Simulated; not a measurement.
# Ta2S4, r2SCAN: a self-consistent calculation at fixed positions

Program: an electronic-structure code (development build), plane waves with its own PAW datasets. The cell is strained, with displaced atoms. It was generated, and needn't be a real material.

## Input

Lengths are in Å, energies in eV and positions fractional. Keys for the starting density, mixing and convergence are left out.

```yaml
crystal:
  lattice:
    - [3.379785, 0.012769, -0.012206]
    - [-1.678834, 2.906039, -0.035823]
    - [-0.044554, -0.176716, 12.117095]
  atoms:
    - { symbol: Ta, position: [0.97906, 0.942295, 0.254117] }
    - { symbol: Ta, position: [0.008257, 0.003521, 0.745597] }
    - { symbol: S, position: [0.309377, 0.623479, 0.105012] }
    - { symbol: S, position: [0.65207, 0.349545, 0.613383] }
    - { symbol: S, position: [0.324844, 0.643056, 0.383391] }
    - { symbol: S, position: [0.656448, 0.300401, 0.875908] }
kpoints:
  mp_grid: { grid: [6, 6, 2], shift: [0.0, 0.0, 0.0] }
magnetization:
  spin_polarized: false
scf:
  occupations: { method: fermi_dirac }
  lower_state_search: "off"
hamiltonian:
  pseudopotentials: { kind: paw }
  xc: r2scan
basis:
  ecutwfc: 500
```

## Result

- Free energy: -23518.4174 eV per cell, -3919.7362 eV per atom (its zero depends on the PAW datasets)
- Energy extrapolated to zero smearing: -23518.3451 eV per cell
- Valence electrons: 50
- k-points at the start of the run: 40
- Spin: not polarised

Electrons near each atom are the smooth valence density's integral over a sphere (radii in Å: Ta 1.40, S 1.32). The spheres may overlap, only waves up to 11 Å⁻¹ are summed, and the values aren't ionic charges.

| Atom | Electrons |
|---|---|
| Ta 1 | 11.05 |
| Ta 2 | 11.19 |
| S 3 | 5.26 |
| S 4 | 5.43 |
| S 5 | 5.45 |
| S 6 | 5.44 |

Long-wave Fourier components of the smooth valence density, as the integral over the cell of the density times exp(-iG·r), in electrons:

| h k l | d, Å | Re | Im |
|---|---|---|---|
| 0 0 1 | 12.113 | -0.64 | 0.42 |
| 0 0 2 | 6.056 | -18.7 | 0.10 |
| 0 0 3 | 4.038 | 1.48 | -0.66 |
| 0 0 4 | 3.028 | 2.87 | -1.41 |
| 1 0 0 | 2.932 | 7.67 | 0.09 |
| 1 -1 0 | 2.914 | 8.02 | -1.42 |
| 0 1 0 | 2.911 | 6.59 | 1.37 |
| 1 0 -1 | 2.864 | 4.33 | 0.28 |
| 0 1 -1 | 2.850 | -7.50 | -1.30 |
| 1 -1 1 | 2.838 | 3.61 | 0.41 |
| 1 0 1 | 2.837 | -4.47 | -0.76 |
| 1 -1 -1 | 2.828 | -5.14 | 0.66 |
| 0 1 1 | 2.812 | 7.31 | 0.72 |
| 1 0 -2 | 2.661 | -11.4 | -0.65 |

This state isn't known to be the ground state.
